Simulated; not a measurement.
# In2Ag2Se4, PBE: a self-consistent calculation at fixed positions

Program: an electronic-structure code (development build), plane waves with its own PAW datasets. The cell is a known structure type with other elements put in, then strained and with its atoms displaced. It was generated, and needn't be a real material.

## Input

Lengths are in Å, energies in eV and positions fractional. Keys for the starting density, mixing and convergence are left out.

```yaml
crystal:
  lattice:
    - [0.001381, 6.163269, 0.000715]
    - [6.164169, 0.001381, -0.001542]
    - [3.084244, 3.081643, -5.873111]
  atoms:
    - { symbol: In, position: [0.516338, 0.447032, 0.037758] }
    - { symbol: In, position: [0.276729, 0.740436, 0.48703] }
    - { symbol: Ag, position: [0.023404, 0.023026, 0.975284] }
    - { symbol: Ag, position: [0.760489, 0.216801, 0.509763] }
    - { symbol: Se, position: [0.398556, 0.417849, 0.729743] }
    - { symbol: Se, position: [0.608761, 0.131115, 0.258761] }
    - { symbol: Se, position: [0.873008, 0.848016, 0.760421] }
    - { symbol: Se, position: [0.13846, 0.625783, 0.244059] }
kpoints:
  mp_grid: { grid: [4, 4, 3], shift: [0.0, 0.0, 0.5] }
magnetization:
  spin_polarized: false
scf:
  occupations: { method: fermi_dirac, width: 0.0164 }
  lower_state_search: "off"
hamiltonian:
  pseudopotentials: { kind: paw }
  xc: pbe
basis:
  ecutwfc: 420
```

## Result

- Free energy: -48255.1154 eV per cell, -6031.8894 eV per atom (its zero depends on the PAW datasets)
- Energy extrapolated to zero smearing: -48255.1154 eV per cell
- Valence electrons: 128
- k-points at the start of the run: 26
- Spin: not polarised

Electrons near each atom are the smooth valence density's integral over a sphere (radii in Å: In 1.40, Ag 1.40, Se 1.40). The spheres may overlap, only waves up to 11 Å⁻¹ are summed, and the values aren't ionic charges.

| Atom | Electrons |
|---|---|
| In 1 | 11.67 |
| In 2 | 11.56 |
| Ag 3 | 17.97 |
| Ag 4 | 18.03 |
| Se 5 | 15.10 |
| Se 6 | 15.34 |
| Se 7 | 15.04 |
| Se 8 | 15.00 |

Long-wave Fourier components of the smooth valence density, as the integral over the cell of the density times exp(-iG·r), in electrons:

| h k l | d, Å | Re | Im |
|---|---|---|---|
| 0 0 1 | 5.873 | -1.58 | 0.17 |
| 0 1 1 | 5.459 | 1.41 | 4.01 |
| 1 0 0 | 5.458 | 1.89 | 4.55 |
| 0 1 0 | 5.457 | 4.73 | -7.23 |
| 1 0 1 | 5.457 | 4.78 | -1.00 |
| 1 1 1 | 4.359 | 0.56 | -1.54 |
| 1 -1 0 | 4.357 | -0.15 | 1.02 |
| 1 1 2 | 3.501 | 42.5 | -48.6 |
| 1 -1 -1 | 3.500 | 43.5 | -56.7 |
| 1 1 0 | 3.500 | 46.7 | 45.4 |
| 1 -1 1 | 3.498 | 41.0 | 38.1 |
| 0 1 2 | 3.306 | 6.94 | -0.90 |
| 1 0 -1 | 3.305 | 12.2 | -10.4 |
| 1 0 2 | 3.304 | 7.33 | 13.7 |

This state isn't known to be the ground state.
